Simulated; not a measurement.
# Cd4Te4Zn2, r2SCAN: a self-consistent calculation at fixed positions

Program: an electronic-structure code (development build), plane waves with its own PAW datasets. The cell is a known structure type with other elements put in, then strained and with its atoms displaced. It was generated, and needn't be a real material.

## Input

Lengths are in Å, energies in eV and positions fractional. Keys for the starting density, mixing and convergence are left out.

```yaml
crystal:
  lattice:
    - [-0.298326, 0.03062, 6.592841]
    - [7.290447, 0.134986, -0.332759]
    - [3.923202, 6.780949, -3.430207]
  atoms:
    - { symbol: Cd, position: [0.190216, 0.165032, 0.32028] }
    - { symbol: Cd, position: [0.889771, 0.833867, 0.726101] }
    - { symbol: Cd, position: [0.348315, 0.467811, 0.723103] }
    - { symbol: Cd, position: [0.700924, 0.527078, 0.281129] }
    - { symbol: Te, position: [0.911012, 0.27996, 0.790019] }
    - { symbol: Te, position: [0.105095, 0.692847, 0.208102] }
    - { symbol: Te, position: [0.611032, 0.086873, 0.209004] }
    - { symbol: Te, position: [0.453304, 0.888583, 0.831986] }
    - { symbol: Zn, position: [0.256552, 0.004779, 0.990176] }
    - { symbol: Zn, position: [0.798394, 0.03369, 0.987619] }
kpoints:
  mp_grid: { grid: [3, 3, 3], shift: [0.0, 0.0, 0.0] }
magnetization:
  spin_polarized: false
scf:
  occupations: { method: fermi_dirac }
  lower_state_search: "off"
hamiltonian:
  pseudopotentials: { kind: paw }
  xc: r2scan
basis:
  ecutwfc: 500
```

## Result

- Free energy: -67701.6590 eV per cell, -6770.1659 eV per atom (its zero depends on the PAW datasets)
- Energy extrapolated to zero smearing: -67701.5986 eV per cell
- Valence electrons: 168
- k-points at the start of the run: 14
- Spin: not polarised

Electrons near each atom are the smooth valence density's integral over a sphere (radii in Å: Cd 1.40, Te 1.40, Zn 1.40). The spheres may overlap, only waves up to 11 Å⁻¹ are summed, and the values aren't ionic charges.

| Atom | Electrons |
|---|---|
| Cd 1 | 18.52 |
| Cd 2 | 18.52 |
| Cd 3 | 18.53 |
| Cd 4 | 18.50 |
| Te 5 | 14.42 |
| Te 6 | 14.16 |
| Te 7 | 14.09 |
| Te 8 | 14.14 |
| Zn 9 | 11.44 |
| Zn 10 | 11.80 |

Long-wave Fourier components of the smooth valence density, as its integral over the cell times exp(-iG·r), in electrons:

| h k l | d, Å | Re | Im |
|---|---|---|---|
| 0 0 1 | 6.725 | 22.6 | 1.83 |
| 0 1 1 | 6.496 | 17.4 | 6.41 |
| 0 1 0 | 6.291 | 19.4 | -2.01 |
| 1 0 0 | 5.933 | 6.08 | 0.45 |
| 1 0 -1 | 5.877 | -4.06 | 1.41 |
| 1 -1 -1 | 5.110 | 14.9 | -2.87 |
| 1 1 0 | 4.667 | -2.29 | 2.40 |
| 1 -1 -2 | 4.104 | -8.33 | -1.07 |
| 1 -1 0 | 4.035 | 9.88 | -2.35 |
| 1 1 1 | 3.895 | -10.8 | 9.92 |
| 0 1 2 | 3.882 | 40.9 | 5.23 |
| 1 1 -1 | 3.776 | 20.6 | -8.71 |
| 0 1 -1 | 3.751 | 34.7 | 1.60 |
| 1 0 1 | 3.724 | -0.80 | 5.59 |

This state isn't known to be the ground state.
